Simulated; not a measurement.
# S4Cs2Fe2, a composed functional: a self-consistent calculation at fixed positions

Program: an electronic-structure code (development build), plane waves with its own PAW datasets. The cell is disordered. It was generated, and needn't be a real material.

## Input

Lengths are in Å, energies in eV and positions fractional. Keys for the starting density, mixing and convergence are left out.

```yaml
crystal:
  lattice:
    - [5.969363, 0.383681, -0.448514]
    - [-0.052733, 5.913081, -0.729178]
    - [0.803306, 0.611603, 6.815459]
  atoms:
    - { symbol: S, position: [0.638322, 0.567488, 0.020746] }
    - { symbol: S, position: [0.409624, 0.347495, 0.244253] }
    - { symbol: Cs, position: [0.119343, 0.805095, 0.082337] }
    - { symbol: Cs, position: [0.603706, 0.823367, 0.523131] }
    - { symbol: Fe, position: [0.856845, 0.305794, 0.336568] }
    - { symbol: Fe, position: [0.414037, 0.326542, 0.777995] }
    - { symbol: S, position: [0.606269, 0.045089, 0.030806] }
    - { symbol: S, position: [0.098828, 0.067564, 0.6599] }
kpoints:
  mp_grid: { grid: [3, 3, 3], shift: [0.5, 0.5, 0.0] }
magnetization:
  spin_polarized: false
scf:
  occupations: { method: methfessel_paxton, width: 0.0126 }
  lower_state_search: "off"
hamiltonian:
  pseudopotentials: { kind: paw }
  xc:
    exchange: { pbe: { weight: 1.0, kappa: 0.608, mu: 0.1653 } }
    correlation: pbe
basis:
  ecutwfc: 420
```

## Result

- Free energy: -23698.3274 eV per cell, -2962.2909 eV per atom (its zero depends on the PAW datasets)
- Energy extrapolated to zero smearing: -23698.3272 eV per cell
- Valence electrons: 74
- k-points at the start of the run: 14
- Spin: not polarised

Electrons near each atom are the smooth valence density's integral over a sphere (radii in Å: S 1.32, Cs 1.40, Fe 1.40). The spheres may overlap, only waves up to 11 Å⁻¹ are summed, and the values aren't ionic charges.

| Atom | Electrons |
|---|---|
| S 1 | 5.06 |
| S 2 | 5.02 |
| Cs 3 | 6.71 |
| Cs 4 | 6.69 |
| Fe 5 | 14.85 |
| Fe 6 | 14.94 |
| S 7 | 5.02 |
| S 8 | 5.03 |

Long-wave Fourier components of the smooth valence density, as its integral over the cell times exp(-iG·r), in electrons:

| h k l | d, Å | Re | Im |
|---|---|---|---|
| 0 0 1 | 6.877 | 1.64 | -2.87 |
| 1 0 0 | 5.979 | -10.8 | 4.66 |
| 0 1 0 | 5.942 | -4.44 | -19.8 |
| 1 0 1 | 4.628 | 7.83 | -20.0 |
| 0 1 -1 | 4.581 | -2.45 | 2.86 |
| 0 1 1 | 4.416 | -0.54 | 8.09 |
| 1 0 -1 | 4.404 | -20.9 | 7.64 |
| 1 1 0 | 4.360 | 7.22 | 1.71 |
| 1 -1 0 | 4.083 | 4.95 | -4.82 |
| 1 1 1 | 3.698 | -12.7 | 5.30 |
| 1 1 -1 | 3.667 | 15.6 | 19.5 |
| 1 -1 1 | 3.607 | 10.8 | 11.2 |
| 0 0 2 | 3.439 | -10.0 | 5.57 |
| 1 -1 -1 | 3.422 | -2.65 | -30.4 |

This state isn't known to be the ground state.
